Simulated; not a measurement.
# Sr2BO2Cl2, PBE: a self-consistent calculation at fixed positions

Program: an electronic-structure code (development build), plane waves with its own PAW datasets. The cell is a known structure type with other elements put in, then strained and with its atoms displaced. It was generated, and needn't be a real material.

## Input

Lengths are in Å, energies in eV and positions fractional. Keys for the starting density, mixing and convergence are left out.

```yaml
crystal:
  lattice:
    - [-0.008704, 3.913513, 0.075565]
    - [3.959664, -0.008704, 0.062274]
    - [1.85314, 1.803955, -7.634108]
  atoms:
    - { symbol: Sr, position: [0.316448, 0.363132, 0.225255] }
    - { symbol: Sr, position: [0.633113, 0.62966, 0.770073] }
    - { symbol: B, position: [0.004423, 0.996509, 0.992309] }
    - { symbol: O, position: [0.484125, 0.002645, 0.990708] }
    - { symbol: O, position: [0.005501, 0.507504, 0.978642] }
    - { symbol: Cl, position: [0.187022, 0.113693, 0.649322] }
    - { symbol: Cl, position: [0.804603, 0.813462, 0.379441] }
kpoints:
  mp_grid: { grid: [5, 5, 3], shift: [0.5, 0.5, 0.5] }
magnetization:
  spin_polarized: false
scf:
  occupations: { method: gaussian, width: 0.0132 }
  lower_state_search: "off"
hamiltonian:
  pseudopotentials: { kind: paw }
  xc: pbe
basis:
  ecutwfc: 420
```

## Result

- Free energy: -10544.7044 eV per cell, -1506.3863 eV per atom (its zero depends on the PAW datasets)
- Energy extrapolated to zero smearing: -10544.7043 eV per cell
- Valence electrons: 49
- k-points at the start of the run: 38
- Spin: not polarised

Electrons near each atom are the smooth valence density's integral over a sphere (radii in Å: Sr 1.40, B 1.15, O 0.95, Cl 1.28). The spheres may overlap, only waves up to 11 Å⁻¹ are summed, and the values aren't ionic charges.

| Atom | Electrons |
|---|---|
| Sr 1 | 8.05 |
| Sr 2 | 8.15 |
| B 3 | 2.24 |
| O 4 | 5.57 |
| O 5 | 5.58 |
| Cl 6 | 6.31 |
| Cl 7 | 6.28 |

Long-wave Fourier components of the smooth valence density, as its integral over the cell times exp(-iG·r), in electrons:

| h k l | d, Å | Re | Im |
|---|---|---|---|
| 0 0 1 | 7.696 | 8.26 | 2.08 |
| 0 1 0 | 3.863 | -1.02 | 1.32 |
| 0 0 2 | 3.848 | -0.86 | 1.95 |
| 1 0 0 | 3.826 | -1.40 | -1.63 |
| 0 1 1 | 3.804 | -6.23 | -0.26 |
| 1 0 1 | 3.756 | -4.65 | -2.38 |
| 0 1 -1 | 3.183 | 0.41 | -1.84 |
| 1 0 -1 | 3.170 | 1.44 | -0.76 |
| 0 1 2 | 3.087 | -1.02 | -0.60 |
| 1 0 2 | 3.054 | -3.13 | 1.74 |
| 1 -1 0 | 2.790 | 6.82 | -0.70 |
| 1 1 1 | 2.775 | 6.27 | 1.76 |
| 1 1 0 | 2.653 | -12.4 | -1.16 |
| 1 -1 -1 | 2.627 | -12.1 | 0.71 |

This state isn't known to be the ground state.
